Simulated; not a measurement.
# S2Au3Cs, a composed functional: a self-consistent calculation at fixed positions

Program: an electronic-structure code (development build), plane waves with its own PAW datasets. The cell is a known structure type with other elements put in, at an estimated volume, with no exact symmetry. It was generated, and needn't be a real material.

## Input

Lengths are in Å, energies in eV and positions fractional. Keys for the starting density, mixing and convergence are left out.

```yaml
crystal:
  lattice:
    - [6.37583376, 0.12948504, -0.09280137]
    - [-3.07577941, 5.39375055, 0.06318002]
    - [-0.07613538, 0.01589543, 5.24281907]
  atoms:
    - { symbol: S, position: [0.664552, 0.327268, 0.298532] }
    - { symbol: S, position: [0.318168, 0.642025, 0.712282] }
    - { symbol: Au, position: [0.493705, 0.99871, 0.0047] }
    - { symbol: Au, position: [0.995488, 0.49657, 0.011235] }
    - { symbol: Au, position: [0.528194, 0.495916, 0.006867] }
    - { symbol: Cs, position: [0.005352, 0.989432, 0.488169] }
kpoints:
  mp_grid: { grid: [2, 2, 3], shift: [0, 0, 0] }
magnetization:
  spin_polarized: false
scf:
  occupations: { method: fermi_dirac }
hamiltonian:
  pseudopotentials: { kind: paw }
  xc:
    exchange: pbe
    correlation: pbe
    exx: { coeff: 0.303, omega: 0.21 }
basis:
  ecutwfc: 420
```

## Result

The hybrid ran on the mesh above. Its free energy and density were then corrected to a 3×4×4 mesh, by adding the change that a PBE run showed between the two meshes.

- Free energy: -46943.7075 eV per cell, -7823.9513 eV per atom (its zero depends on the PAW datasets)
- Valence electrons: 78
- k-points at the start of the run: 8
- Spin: not polarised

Electrons near each atom are the smooth valence density's integral over a sphere (radii in Å: S 1.32, Au 1.40, Cs 1.40). The spheres may overlap, only waves up to 11 Å⁻¹ are summed, and the values aren't ionic charges.

| Atom | Electrons |
|---|---|
| S 1 | 5.55 |
| S 2 | 5.34 |
| Au 3 | 17.85 |
| Au 4 | 17.85 |
| Au 5 | 17.98 |
| Cs 6 | 6.68 |

Long-wave Fourier components of the smooth valence density, as the integral over the cell of the density times exp(-iG·r), in electrons:

| h k l | d, Å | Re | Im |
|---|---|---|---|
| 1 0 0 | 5.602 | -14.3 | 2.23 |
| 0 1 0 | 5.455 | -15.3 | -0.71 |
| 1 -1 0 | 5.405 | -15.1 | -4.29 |
| 0 0 1 | 5.241 | 39.6 | -2.65 |
| 1 0 -1 | 3.870 | -23.7 | 2.32 |
| 1 -1 -1 | 3.817 | -11.4 | -3.45 |
| 0 1 1 | 3.793 | -22.8 | -0.29 |
| 1 0 1 | 3.785 | -10.9 | 2.30 |
| 0 1 -1 | 3.766 | -11.4 | -0.79 |
| 1 -1 1 | 3.711 | -23.2 | -2.04 |
| 1 1 0 | 3.215 | -3.53 | -2.12 |
| 2 -1 0 | 3.185 | -2.52 | 4.66 |
| 1 -2 0 | 3.104 | -3.30 | 1.00 |
| 2 0 0 | 2.801 | 32.3 | -2.76 |

This state isn't known to be the ground state.
